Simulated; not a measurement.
# Au2Zr, r2SCAN: a self-consistent calculation at fixed positions

Program: an electronic-structure code (development build), plane waves with its own PAW datasets. The cell is a known structure type with other elements put in, then strained and with its atoms displaced. It was generated, and needn't be a real material.

## Input

Lengths are in Å, energies in eV and positions fractional. Keys for the starting density, mixing and convergence are left out.

```yaml
crystal:
  lattice:
    - [4.677752, 0.078146, 0.035556]
    - [-2.2712, 3.941341, -0.038265]
    - [0.02325, -0.015469, 2.935176]
  atoms:
    - { symbol: Au, position: [0.327874, 0.66434, 0.514312] }
    - { symbol: Au, position: [0.653739, 0.320039, 0.519152] }
    - { symbol: Zr, position: [0.00871, 0.985887, 0.994506] }
kpoints:
  mp_grid: { grid: [5, 5, 6], shift: [0.5, 0.5, 0.5] }
magnetization:
  spin_polarized: false
scf:
  occupations: { method: fermi_dirac }
  lower_state_search: "off"
hamiltonian:
  pseudopotentials: { kind: paw }
  xc: r2scan
basis:
  ecutwfc: 500
```

## Result

- Free energy: -30523.7104 eV per cell, -10174.5701 eV per atom (its zero depends on the PAW datasets)
- Energy extrapolated to zero smearing: -30523.6810 eV per cell
- Valence electrons: 50
- k-points at the start of the run: 75
- Spin: not polarised

Electrons near each atom are the smooth valence density's integral over a sphere (radii in Å: Au 1.40, Zr 1.40). The spheres may overlap, only waves up to 11 Å⁻¹ are summed, and the values aren't ionic charges.

| Atom | Electrons |
|---|---|
| Au 1 | 18.08 |
| Au 2 | 18.08 |
| Zr 3 | 9.99 |

Long-wave Fourier components of the smooth valence density, as the integral over the cell of the density times exp(-iG·r), in electrons:

| h k l | d, Å | Re | Im |
|---|---|---|---|
| 1 0 0 | 4.092 | -7.14 | -1.32 |
| 0 1 0 | 3.979 | -5.69 | 0.03 |
| 1 -1 0 | 3.973 | -6.89 | -1.25 |
| 0 0 1 | 2.935 | -17.3 | 2.63 |
| 1 0 1 | 2.394 | 13.5 | -0.53 |
| 1 -1 1 | 2.382 | 13.7 | -1.37 |
| 1 0 -1 | 2.376 | 13.7 | 1.20 |
| 0 1 -1 | 2.374 | 12.4 | 1.50 |
| 0 1 1 | 2.350 | 12.7 | 0.02 |
| 1 1 0 | 2.341 | 21.9 | 2.04 |
| 1 -1 -1 | 2.340 | 12.8 | 0.28 |
| 2 -1 0 | 2.338 | 21.9 | 0.36 |
| 1 -2 0 | 2.274 | 21.0 | -1.61 |
| 2 0 0 | 2.046 | -3.32 | -1.16 |

This state isn't known to be the ground state.
